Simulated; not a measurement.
# S6P2Bi2, PBEsol with spin-orbit coupling: a self-consistent calculation at fixed positions

Program: an electronic-structure code (development build), plane waves with its own PAW datasets. The cell is a known structure type with other elements put in, then strained and with its atoms displaced. It was generated, and needn't be a real material.

## Input

Lengths are in Å, energies in eV and positions fractional. Keys for the starting density, mixing and convergence are left out.

```yaml
crystal:
  lattice:
    - [-0.019092, 7.021756, -0.048939]
    - [4.246773, -3.553885, 4.778519]
    - [3.992958, 3.531912, -4.572086]
  atoms:
    - { symbol: S, position: [0.503588, 0.295808, 0.293092] }
    - { symbol: S, position: [0.537963, 0.692395, 0.668184] }
    - { symbol: P, position: [0.360985, 0.328426, 0.66506] }
    - { symbol: P, position: [0.680254, 0.652298, 0.313346] }
    - { symbol: Bi, position: [0.009161, 0.734321, 0.738928] }
    - { symbol: Bi, position: [0.05881, 0.277365, 0.221309] }
    - { symbol: S, position: [0.473705, 0.204771, 0.755963] }
    - { symbol: S, position: [0.965529, 0.176832, 0.742366] }
    - { symbol: S, position: [0.511175, 0.750519, 0.216573] }
    - { symbol: S, position: [0.008407, 0.770656, 0.215132] }
kpoints:
  mp_grid: { grid: [3, 3, 3], shift: [0.0, 0.5, 0.0] }
magnetization:
  noncollinear: true
  spin_orbit: true
scf:
  occupations: { method: fermi_dirac }
hamiltonian:
  pseudopotentials: { kind: paw_fr }
  xc: pbesol
basis:
  ecutwfc: 420
```

## Result

- Free energy: -31354.3211 eV per cell, -3135.4321 eV per atom (its zero depends on the PAW datasets)
- Energy extrapolated to zero smearing: -31354.2798 eV per cell
- Valence electrons: 76
- k-points at the start of the run: 14
- Spin: spinor wavefunctions, with every site's spin moment under 0.01 μB

Electrons near each atom are the smooth valence density's integral over a sphere (radii in Å: S 1.32, P 1.39, Bi 1.40). The spheres may overlap, only waves up to 11 Å⁻¹ are summed, and the values aren't ionic charges.

| Atom | Electrons |
|---|---|
| S 1 | 5.28 |
| S 2 | 5.32 |
| P 3 | 5.19 |
| P 4 | 5.58 |
| Bi 5 | 12.66 |
| Bi 6 | 12.66 |
| S 7 | 5.53 |
| S 8 | 5.10 |
| S 9 | 5.25 |
| S 10 | 5.58 |

Long-wave Fourier components of the smooth valence density, as its integral over the cell times exp(-iG·r), in electrons:

| h k l | d, Å | Re | Im |
|---|---|---|---|
| 0 1 0 | 6.321 | -6.31 | 0.42 |
| 0 0 1 | 6.014 | -3.66 | -0.32 |
| 1 -1 1 | 5.639 | 11.9 | -0.94 |
| 1 0 0 | 5.565 | 10.3 | -2.96 |
| 1 -1 0 | 5.355 | 12.4 | -2.07 |
| 1 0 1 | 5.329 | 6.63 | -0.22 |
| 0 1 -1 | 4.646 | 10.5 | -4.89 |
| 0 1 1 | 4.116 | -5.97 | 1.92 |
| 1 -2 1 | 3.587 | -4.73 | 0.44 |
| 1 1 0 | 3.541 | -4.69 | 1.66 |
| 2 -1 1 | 3.511 | 14.6 | -8.19 |
| 1 -1 2 | 3.464 | 0.81 | 0.26 |
| 1 0 -1 | 3.437 | 4.16 | -1.53 |
| 1 -2 0 | 3.380 | -14.4 | 2.00 |

This state isn't known to be the ground state.
